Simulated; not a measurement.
# Se4Ga2Cd, ωPBEh: a self-consistent calculation at fixed positions

Program: an electronic-structure code (development build), plane waves with its own PAW datasets. The cell is strained, with displaced atoms. It was generated, and needn't be a real material.

## Input

Lengths are in Å, energies in eV and positions fractional. Keys for the starting density, mixing and convergence are left out.

```yaml
crystal:
  lattice:
    - [-0.058385, 5.643033, -0.019096]
    - [5.788862, -0.058385, -0.027372]
    - [2.89081, 2.810163, -5.443481]
  atoms:
    - { symbol: Se, position: [0.381758, 0.379146, 0.747009] }
    - { symbol: Se, position: [0.571244, 0.106875, 0.311031] }
    - { symbol: Se, position: [0.878829, 0.940978, 0.718774] }
    - { symbol: Se, position: [0.128192, 0.563343, 0.268243] }
    - { symbol: Ga, position: [0.734761, 0.296014, 0.500308] }
    - { symbol: Ga, position: [0.45051, 0.461926, 0.026867] }
    - { symbol: Cd, position: [0.994604, 0.968258, 0.012734] }
kpoints:
  mp_grid: { grid: [3, 2, 2], shift: [0, 0, 0] }
magnetization:
  spin_polarized: false
scf:
  occupations: { method: methfessel_paxton, width: 0.0944 }
hamiltonian:
  pseudopotentials: { kind: paw }
  xc: wpbeh
basis:
  ecutwfc: 420
```

## Result

The hybrid ran on the mesh above. Its free energy and density were then corrected to a 4×4×4 mesh, by adding the change that a PBE run showed between the two meshes.

- Free energy: -37706.1917 eV per cell, -5386.5988 eV per atom (its zero depends on the PAW datasets)
- Valence electrons: 110
- k-points at the start of the run: 8
- Spin: not polarised

Electrons near each atom are the smooth valence density's integral over a sphere (radii in Å: Se 1.40, Ga 1.40, Cd 1.40). The spheres may overlap, only waves up to 11 Å⁻¹ are summed, and the values aren't ionic charges.

| Atom | Electrons |
|---|---|
| Se 1 | 15.29 |
| Se 2 | 15.05 |
| Se 3 | 15.14 |
| Se 4 | 15.44 |
| Ga 5 | 12.61 |
| Ga 6 | 12.23 |
| Cd 7 | 18.86 |

Long-wave Fourier components of the smooth valence density, as its integral over the cell times exp(-iG·r), in electrons:

| h k l | d, Å | Re | Im |
|---|---|---|---|
| 0 0 1 | 5.420 | 7.23 | -2.34 |
| 0 1 1 | 5.126 | 6.04 | 18.9 |
| 0 1 0 | 5.085 | 3.83 | -17.6 |
| 1 0 1 | 5.019 | 4.50 | -14.3 |
| 1 0 0 | 4.991 | 2.39 | 4.42 |
| 1 -1 0 | 4.082 | 16.6 | 1.16 |
| 1 1 1 | 3.999 | 14.7 | 15.9 |
| 1 -1 -1 | 3.264 | 37.0 | -38.7 |
| 1 -1 1 | 3.258 | 33.0 | 41.5 |
| 1 1 2 | 3.236 | 29.6 | -43.9 |
| 1 1 0 | 3.201 | 27.4 | 48.9 |
| 0 1 2 | 3.078 | 9.29 | -2.44 |
| 1 0 2 | 3.052 | 5.17 | 4.32 |
| 0 1 -1 | 3.052 | 1.88 | 5.98 |

This state isn't known to be the ground state.
